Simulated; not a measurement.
# RhTl2Cl8, PBE: a self-consistent calculation at fixed positions

Program: an electronic-structure code (development build), plane waves with its own PAW datasets. The cell is a crystal's, with a point defect. It was generated, and needn't be a real material.

## Input

Lengths are in Å, energies in eV and positions fractional. Keys for the starting density, mixing and convergence are left out.

```yaml
crystal:
  lattice:
    - [0.134363, 5.728701, -0.231565]
    - [6.180629, -2.722514, 0.252101]
    - [1.850394, 0.42309, -9.509133]
  atoms:
    - { symbol: Rh, position: [0.519232, 0.458294, 0.983333] }
    - { symbol: Tl, position: [0.213112, 0.966752, 0.743233] }
    - { symbol: Tl, position: [0.730381, 0.008125, 0.252762] }
    - { symbol: Cl, position: [0.713706, 0.111736, 0.573083] }
    - { symbol: Cl, position: [0.637202, 0.890728, 0.941891] }
    - { symbol: Cl, position: [0.174364, 0.897776, 0.413788] }
    - { symbol: Cl, position: [0.383988, 0.162046, 0.046206] }
    - { symbol: Cl, position: [0.743222, 0.548915, 0.599562] }
    - { symbol: Cl, position: [0.196452, 0.477893, 0.841921] }
    - { symbol: Cl, position: [0.292494, 0.450115, 0.36986] }
    - { symbol: Cl, position: [0.863904, 0.584889, 0.134813] }
kpoints:
  mp_grid: { grid: [4, 3, 2], shift: [0.0, 0.5, 0.5] }
magnetization:
  spin_polarized: false
scf:
  occupations: { method: fermi_dirac }
  lower_state_search: "off"
hamiltonian:
  pseudopotentials: { kind: paw }
  xc: pbe
basis:
  ecutwfc: 420
```

## Result

- Free energy: -37927.3237 eV per cell, -3447.9385 eV per atom (its zero depends on the PAW datasets)
- Energy extrapolated to zero smearing: -37926.9812 eV per cell
- Valence electrons: 99
- k-points at the start of the run: 12
- Spin: not polarised

Electrons near each atom are the smooth valence density's integral over a sphere (radii in Å: Rh 1.40, Tl 1.40, Cl 1.28). The spheres may overlap, only waves up to 11 Å⁻¹ are summed, and the values aren't ionic charges.

| Atom | Electrons |
|---|---|
| Rh 1 | 16.52 |
| Tl 2 | 11.07 |
| Tl 3 | 11.06 |
| Cl 4 | 6.00 |
| Cl 5 | 6.10 |
| Cl 6 | 5.98 |
| Cl 7 | 6.79 |
| Cl 8 | 5.91 |
| Cl 9 | 6.09 |
| Cl 10 | 5.94 |
| Cl 11 | 6.06 |

Long-wave Fourier components of the smooth valence density, as its integral over the cell times exp(-iG·r), in electrons:

| h k l | d, Å | Re | Im |
|---|---|---|---|
| 0 0 1 | 9.524 | 14.1 | 1.29 |
| 0 1 0 | 6.157 | 1.47 | -1.51 |
| 0 1 1 | 5.616 | -14.6 | -4.84 |
| 1 0 0 | 5.242 | -15.7 | 2.08 |
| 1 -1 0 | 5.120 | 9.90 | -7.81 |
| 1 0 1 | 4.904 | -5.16 | 0.76 |
| 0 1 -1 | 4.816 | -12.1 | -1.70 |
| 0 0 2 | 4.762 | 6.71 | 3.45 |
| 1 -1 1 | 4.516 | 22.9 | -2.47 |
| 1 -1 -1 | 4.504 | 3.22 | -3.00 |
| 1 0 -1 | 4.333 | -27.9 | 1.06 |
| 0 1 2 | 4.114 | -22.0 | -7.62 |
| 1 0 2 | 3.812 | -0.64 | 2.30 |
| 0 1 -2 | 3.494 | -15.9 | -3.55 |

This state isn't known to be the ground state.
